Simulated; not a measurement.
# Rh4Ge4, PBE: a self-consistent calculation at fixed positions

Program: an electronic-structure code (development build), plane waves with its own PAW datasets. The cell is a crystal's, with a point defect. It was generated, and needn't be a real material.

## Input

Lengths are in Å, energies in eV and positions fractional. Keys for the starting density, mixing and convergence are left out.

```yaml
crystal:
  lattice:
    - [6.262112, 0.000789, -0.002045]
    - [0.000694, 5.507698, 0.001965]
    - [-0.001026, 0.00112, 3.147062]
  atoms:
    - { symbol: Rh, position: [0.190858, 0.007159, 0.262495] }
    - { symbol: Rh, position: [0.80806, 0.986961, 0.734817] }
    - { symbol: Ge, position: [0.701219, 0.507532, 0.741945] }
    - { symbol: Rh, position: [0.313435, 0.502348, 0.242529] }
    - { symbol: Rh, position: [0.550887, 0.203882, 0.24039] }
    - { symbol: Ge, position: [0.432235, 0.798303, 0.745213] }
    - { symbol: Ge, position: [0.057993, 0.293498, 0.728272] }
    - { symbol: Ge, position: [0.927225, 0.695905, 0.269813] }
kpoints:
  mp_grid: { grid: [3, 3, 6], shift: [0.0, 0.5, 0.0] }
magnetization:
  spin_polarized: false
scf:
  occupations: { method: gaussian, width: 0.0154 }
  lower_state_search: "off"
hamiltonian:
  pseudopotentials: { kind: paw }
  xc: pbe
basis:
  ecutwfc: 420
```

## Result

- Free energy: -42789.1202 eV per cell, -5348.6400 eV per atom (its zero depends on the PAW datasets)
- Energy extrapolated to zero smearing: -42789.1201 eV per cell
- Valence electrons: 124
- k-points at the start of the run: 28
- Spin: not polarised

Electrons near each atom are the smooth valence density's integral over a sphere (radii in Å: Rh 1.40, Ge 1.40). The spheres may overlap, only waves up to 11 Å⁻¹ are summed, and the values aren't ionic charges.

| Atom | Electrons |
|---|---|
| Rh 1 | 16.77 |
| Rh 2 | 16.76 |
| Ge 3 | 13.64 |
| Rh 4 | 16.88 |
| Rh 5 | 16.79 |
| Ge 6 | 13.61 |
| Ge 7 | 13.67 |
| Ge 8 | 13.71 |

Long-wave Fourier components of the smooth valence density, as its integral over the cell times exp(-iG·r), in electrons:

| h k l | d, Å | Re | Im |
|---|---|---|---|
| 1 0 0 | 6.262 | -1.52 | -1.27 |
| 0 1 0 | 5.508 | 2.85 | -1.25 |
| 1 1 0 | 4.136 | 3.20 | 2.25 |
| 1 -1 0 | 4.135 | 7.19 | -0.87 |
| 0 0 1 | 3.147 | -4.16 | -2.47 |
| 2 0 0 | 3.131 | -3.52 | 4.23 |
| 1 0 -1 | 2.813 | 19.4 | -3.33 |
| 1 0 1 | 2.811 | -25.8 | 1.74 |
| 0 2 0 | 2.754 | 7.98 | -1.64 |
| 0 1 1 | 2.733 | -3.35 | 0.44 |
| 0 1 -1 | 2.732 | 1.48 | -1.96 |
| 2 1 0 | 2.722 | -25.3 | -6.18 |
| 2 -1 0 | 2.722 | 25.7 | 1.58 |
| 1 2 0 | 2.521 | 7.00 | 0.12 |

This state isn't known to be the ground state.
